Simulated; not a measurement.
# PbTiO3, r2SCAN +U: a self-consistent calculation at fixed positions

Program: an electronic-structure code (development build), plane waves with its own PAW datasets. The cell matches entry 2107522 of the Crystallography Open Database, at 0.998 times its volume per atom.

## Input

Lengths are in Å, energies in eV and positions fractional. Keys for the starting density, mixing and convergence are left out.

```yaml
crystal:
  lattice:
    - [3.90221972, 0.0, 0.0]
    - [0.0, 3.90221972, 0.0]
    - [0.0, 0.0, 4.13849376]
  atoms:
    - { symbol: Pb, position: [0.0, 0.0, 0.0] }
    - { symbol: Ti, position: [0.5, 0.5, 0.5368] }
    - { symbol: O, position: [0.5, 0.5, 0.11] }
    - { symbol: O, position: [0.5, 0.0, 0.609] }
    - { symbol: O, position: [0.0, 0.5, 0.609] }
kpoints:
  mp_grid: { grid: [5, 5, 4], shift: [0.5, 0.5, 0.5] }
magnetization:
  spin_polarized: false
scf:
  occupations: { method: fermi_dirac }
  lower_state_search: "off"
hamiltonian:
  pseudopotentials: { kind: paw }
  xc: r2scan
  hubbard:
    projectors: all-electron-ortho-atomic
    sites: [{ species: Ti, l: d, u_eff: 3.81 }]
basis:
  ecutwfc: 500
```

## Result

- Free energy: -16132.6985 eV per cell, -3226.5397 eV per atom (its zero depends on the PAW datasets)
- Energy extrapolated to zero smearing: -16132.6985 eV per cell
- Valence electrons: 44
- k-points at the start of the run: 12
- Spin: not polarised

Electrons near each atom are the smooth valence density's integral over a sphere (radii in Å: Pb 1.40, Ti 1.40, O 0.95). The spheres may overlap, only waves up to 11 Å⁻¹ are summed, and the values aren't ionic charges.

| Atom | Electrons |
|---|---|
| Pb 1 | 11.82 |
| Ti 2 | 11.93 |
| O 3 | 5.76 |
| O 4 | 5.77 |
| O 5 | 5.77 |

Eigenvalues of the Hubbard occupation matrices (for one spin):

- Ti 2 3d: 0.13 0.18 0.18 0.27 0.29

Long-wave Fourier components of the smooth valence density, as its integral over the cell times exp(-iG·r), in electrons:

| h k l | d, Å | Re | Im |
|---|---|---|---|
| 0 0 1 | 4.138 | -2.92 | 5.21 |
| 0 1 0 | 3.902 | -4.27 | 0.00 |
| 1 0 0 | 3.902 | -4.27 | 0.00 |
| 0 1 1 | 2.839 | 10.3 | 1.23 |
| 0 1 -1 | 2.839 | 10.3 | -1.23 |
| 1 0 1 | 2.839 | 10.3 | 1.23 |
| 1 0 -1 | 2.839 | 10.3 | -1.23 |
| 1 1 0 | 2.759 | 9.13 | 0.00 |
| 1 -1 0 | 2.759 | 9.13 | 0.00 |
| 1 1 1 | 2.296 | 8.38 | -5.70 |
| 1 1 -1 | 2.296 | 8.38 | 5.70 |
| 1 -1 1 | 2.296 | 8.38 | -5.70 |
| 1 -1 -1 | 2.296 | 8.38 | 5.70 |
| 0 0 2 | 2.069 | 10.8 | -11.7 |

This state isn't known to be the ground state.
